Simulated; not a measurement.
# CsHgN3O6, a composed functional: a self-consistent calculation at fixed positions

Program: an electronic-structure code (development build), plane waves with its own PAW datasets. The cell is strained, with displaced atoms. It was generated, and needn't be a real material.

## Input

Lengths are in Å, energies in eV and positions fractional. Keys for the starting density, mixing and convergence are left out.

```yaml
crystal:
  lattice:
    - [5.445088, -0.004547, -0.043548]
    - [-0.004547, 5.563717, -0.029033]
    - [-0.043548, -0.029033, 5.416813]
  atoms:
    - { symbol: Cs, position: [0.992898, 0.019944, 0.002098] }
    - { symbol: Hg, position: [0.493548, 0.513534, 0.527183] }
    - { symbol: "N", position: [0.000438, 0.482156, 0.495877] }
    - { symbol: "N", position: [0.493596, 0.978728, 0.501565] }
    - { symbol: "N", position: [0.505959, 0.494584, 0.998907] }
    - { symbol: O, position: [0.980234, 0.256062, 0.506648] }
    - { symbol: O, position: [0.983612, 0.729418, 0.514724] }
    - { symbol: O, position: [0.51737, 0.028466, 0.23829] }
    - { symbol: O, position: [0.491993, 0.012143, 0.780787] }
    - { symbol: O, position: [0.225566, 0.495942, 0.97509] }
    - { symbol: O, position: [0.75987, 0.489826, 0.012188] }
kpoints:
  mp_grid: { grid: [4, 3, 4], shift: [0.5, 0.5, 0.0] }
magnetization:
  spin_polarized: false
scf:
  occupations: { method: fermi_dirac }
  lower_state_search: "off"
hamiltonian:
  pseudopotentials: { kind: paw }
  xc:
    exchange: { pbe: { weight: 1.0, kappa: 0.783, mu: 0.138 } }
    correlation: lyp
basis:
  ecutwfc: 420
```

## Result

- Free energy: -23731.0045 eV per cell, -2157.3640 eV per atom (its zero depends on the PAW datasets)
- Energy extrapolated to zero smearing: -23730.7977 eV per cell
- Valence electrons: 80
- k-points at the start of the run: 24
- Spin: not polarised

Electrons near each atom are the smooth valence density's integral over a sphere (radii in Å: Cs 1.40, Hg 1.40, N 1.02, O 0.95). The spheres may overlap, only waves up to 11 Å⁻¹ are summed, and the values aren't ionic charges.

| Atom | Electrons |
|---|---|
| Cs 1 | 6.71 |
| Hg 2 | 18.46 |
| N 3 | 5.46 |
| N 4 | 4.75 |
| N 5 | 4.88 |
| O 6 | 5.78 |
| O 7 | 5.56 |
| O 8 | 5.48 |
| O 9 | 5.43 |
| O 10 | 5.41 |
| O 11 | 5.57 |

Long-wave Fourier components of the smooth valence density, as its integral over the cell times exp(-iG·r), in electrons:

| h k l | d, Å | Re | Im |
|---|---|---|---|
| 0 1 0 | 5.564 | -16.0 | -1.22 |
| 1 0 0 | 5.445 | -14.1 | 1.06 |
| 0 0 1 | 5.416 | -13.3 | 3.81 |
| 0 1 -1 | 3.901 | 8.77 | 0.22 |
| 1 -1 0 | 3.895 | 3.60 | 2.20 |
| 1 1 0 | 3.888 | 4.57 | -0.67 |
| 1 0 -1 | 3.871 | 3.65 | 2.04 |
| 0 1 1 | 3.860 | 6.69 | -5.50 |
| 1 0 1 | 3.809 | 7.40 | -1.87 |
| 1 1 -1 | 3.187 | -1.33 | -0.56 |
| 1 -1 -1 | 3.168 | -0.60 | -4.39 |
| 1 -1 1 | 3.156 | -2.21 | 0.11 |
| 1 1 1 | 3.131 | -1.36 | 3.30 |
| 0 2 0 | 2.782 | 30.1 | -2.98 |

This state isn't known to be the ground state.
